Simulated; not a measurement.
# Cs4Ni4, r2SCAN: a self-consistent calculation at fixed positions

Program: an electronic-structure code (development build), plane waves with its own PAW datasets. The cell is a known structure type with other elements put in, at an estimated volume. It was generated, and needn't be a real material.

## Input

Lengths are in Å, energies in eV and positions fractional. Keys for the starting density, mixing and convergence are left out.

```yaml
crystal:
  lattice:
    - [7.917034, 0.0, 0.0]
    - [0.0, 4.562584, 0.0]
    - [0.0, 0.0, 6.101515]
  atoms:
    - { symbol: Cs, position: [0.1798, 0.25, 0.1325] }
    - { symbol: Cs, position: [0.3202, 0.75, 0.6325] }
    - { symbol: Cs, position: [0.6798, 0.25, 0.3675] }
    - { symbol: Cs, position: [0.8202, 0.75, 0.8675] }
    - { symbol: Ni, position: [0.0357, 0.25, 0.6233] }
    - { symbol: Ni, position: [0.4643, 0.75, 0.1233] }
    - { symbol: Ni, position: [0.5357, 0.25, 0.8767] }
    - { symbol: Ni, position: [0.9643, 0.75, 0.3767] }
kpoints:
  mp_grid: { grid: [3, 4, 3], shift: [0.0, 0.0, 0.5] }
magnetization:
  spin_polarized: false
scf:
  occupations: { method: gaussian, width: 0.0107 }
  lower_state_search: "off"
hamiltonian:
  pseudopotentials: { kind: paw }
  xc: r2scan
basis:
  ecutwfc: 500
```

## Result

- Free energy: -46115.6685 eV per cell, -5764.4586 eV per atom (its zero depends on the PAW datasets)
- Energy extrapolated to zero smearing: -46115.6677 eV per cell
- Valence electrons: 108
- k-points at the start of the run: 12
- Spin: not polarised

Electrons near each atom are the smooth valence density's integral over a sphere (radii in Å: Cs 1.40, Ni 1.38). The spheres may overlap, only waves up to 11 Å⁻¹ are summed, and the values aren't ionic charges.

| Atom | Electrons |
|---|---|
| Cs 1 | 6.75 |
| Cs 2 | 6.75 |
| Cs 3 | 6.75 |
| Cs 4 | 6.75 |
| Ni 5 | 17.30 |
| Ni 6 | 17.30 |
| Ni 7 | 17.30 |
| Ni 8 | 17.30 |

Long-wave Fourier components of the smooth valence density, as its integral over the cell times exp(-iG·r), in electrons:

| h k l | d, Å | Re | Im |
|---|---|---|---|
| 1 0 1 | 4.833 | -38.6 | 0.00 |
| 1 0 -1 | 4.833 | -38.6 | 0.00 |
| 2 0 0 | 3.958 | 43.4 | 0.00 |
| 0 1 1 | 3.654 | 29.5 | 0.00 |
| 0 1 -1 | 3.654 | -29.5 | 0.00 |
| 2 0 1 | 3.321 | 9.01 | 0.00 |
| 2 0 -1 | 3.321 | -9.01 | 0.00 |
| 1 1 1 | 3.318 | 0.40 | 0.00 |
| 1 1 -1 | 3.318 | 0.40 | 0.00 |
| 1 -1 1 | 3.318 | -0.40 | 0.00 |
| 1 -1 -1 | 3.318 | -0.40 | 0.00 |
| 0 0 2 | 3.051 | 0.23 | 0.00 |
| 2 1 0 | 2.990 | -32.8 | 0.00 |
| 2 -1 0 | 2.990 | 32.8 | 0.00 |

This state isn't known to be the ground state.
